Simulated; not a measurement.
# In8CoDy2, a composed functional: a self-consistent calculation at fixed positions

Program: an electronic-structure code (development build), plane waves with its own PAW datasets. The cell is a known structure type with other elements put in, at an estimated volume. It was generated, and needn't be a real material.

## Input

Lengths are in Å, energies in eV and positions fractional. Keys for the starting density, mixing and convergence are left out.

```yaml
crystal:
  lattice:
    - [4.655052, 0.0, 0.0]
    - [0.0, 4.655052, 0.0]
    - [0.0, 0.0, 12.290742]
  atoms:
    - { symbol: In, position: [0.0, 0.5, 0.5] }
    - { symbol: In, position: [0.5, 0.0, 0.5] }
    - { symbol: In, position: [0.5, 0.5, 0.2962] }
    - { symbol: In, position: [0.5, 0.5, 0.7038] }
    - { symbol: Co, position: [0.0, 0.0, 0.0] }
    - { symbol: Dy, position: [0.0, 0.0, 0.3105] }
    - { symbol: Dy, position: [0.0, 0.0, 0.6895] }
    - { symbol: In, position: [0.0, 0.5, 0.1199] }
    - { symbol: In, position: [0.5, 0.0, 0.1199] }
    - { symbol: In, position: [0.0, 0.5, 0.8801] }
    - { symbol: In, position: [0.5, 0.0, 0.8801] }
kpoints:
  mp_grid: { grid: [4, 4, 2], shift: [0.0, 0.0, 0.5] }
magnetization:
  spin_polarized: false
scf:
  occupations: { method: gaussian, width: 0.0951 }
  lower_state_search: standard
hamiltonian:
  pseudopotentials: { kind: paw }
  xc: { exchange: r2scan, correlation: pbesol }
basis:
  ecutwfc: 500
```

## Result

- Free energy: -71354.7494 eV per cell, -6486.7954 eV per atom (its zero depends on the PAW datasets)
- Energy extrapolated to zero smearing: -71354.6671 eV per cell
- Valence electrons: 161
- k-points at the start of the run: 16 (the crystal's symmetry wasn't imposed)
- Spin: not polarised

Electrons near each atom are the smooth valence density's integral over a sphere (radii in Å: In 1.40, Co 1.39, Dy 1.40). The spheres may overlap, only waves up to 11 Å⁻¹ are summed, and the values aren't ionic charges.

| Atom | Electrons |
|---|---|
| In 1 | 11.43 |
| In 2 | 11.43 |
| In 3 | 11.48 |
| In 4 | 11.48 |
| Co 5 | 16.57 |
| Dy 6 | 17.84 |
| Dy 7 | 17.84 |
| In 8 | 11.47 |
| In 9 | 11.47 |
| In 10 | 11.47 |
| In 11 | 11.47 |

Long-wave Fourier components of the smooth valence density, as its integral over the cell times exp(-iG·r), in electrons:

| h k l | d, Å | Re | Im |
|---|---|---|---|
| 0 0 1 | 12.291 | 6.66 | 0.00 |
| 0 0 2 | 6.145 | -3.04 | 0.00 |
| 0 1 0 | 4.655 | 26.8 | 0.00 |
| 1 0 0 | 4.655 | 26.8 | -0.01 |
| 0 1 1 | 4.353 | 8.80 | 0.00 |
| 0 1 -1 | 4.353 | 8.80 | 0.00 |
| 1 0 1 | 4.353 | 8.80 | 0.00 |
| 1 0 -1 | 4.353 | 8.80 | 0.00 |
| 0 0 3 | 4.097 | 13.5 | 0.00 |
| 0 1 2 | 3.711 | 8.07 | 0.00 |
| 0 1 -2 | 3.711 | 8.07 | 0.00 |
| 1 0 2 | 3.711 | 8.08 | 0.00 |
| 1 0 -2 | 3.711 | 8.08 | 0.00 |
| 1 1 0 | 3.292 | 7.20 | -0.01 |

This state isn't known to be the ground state.
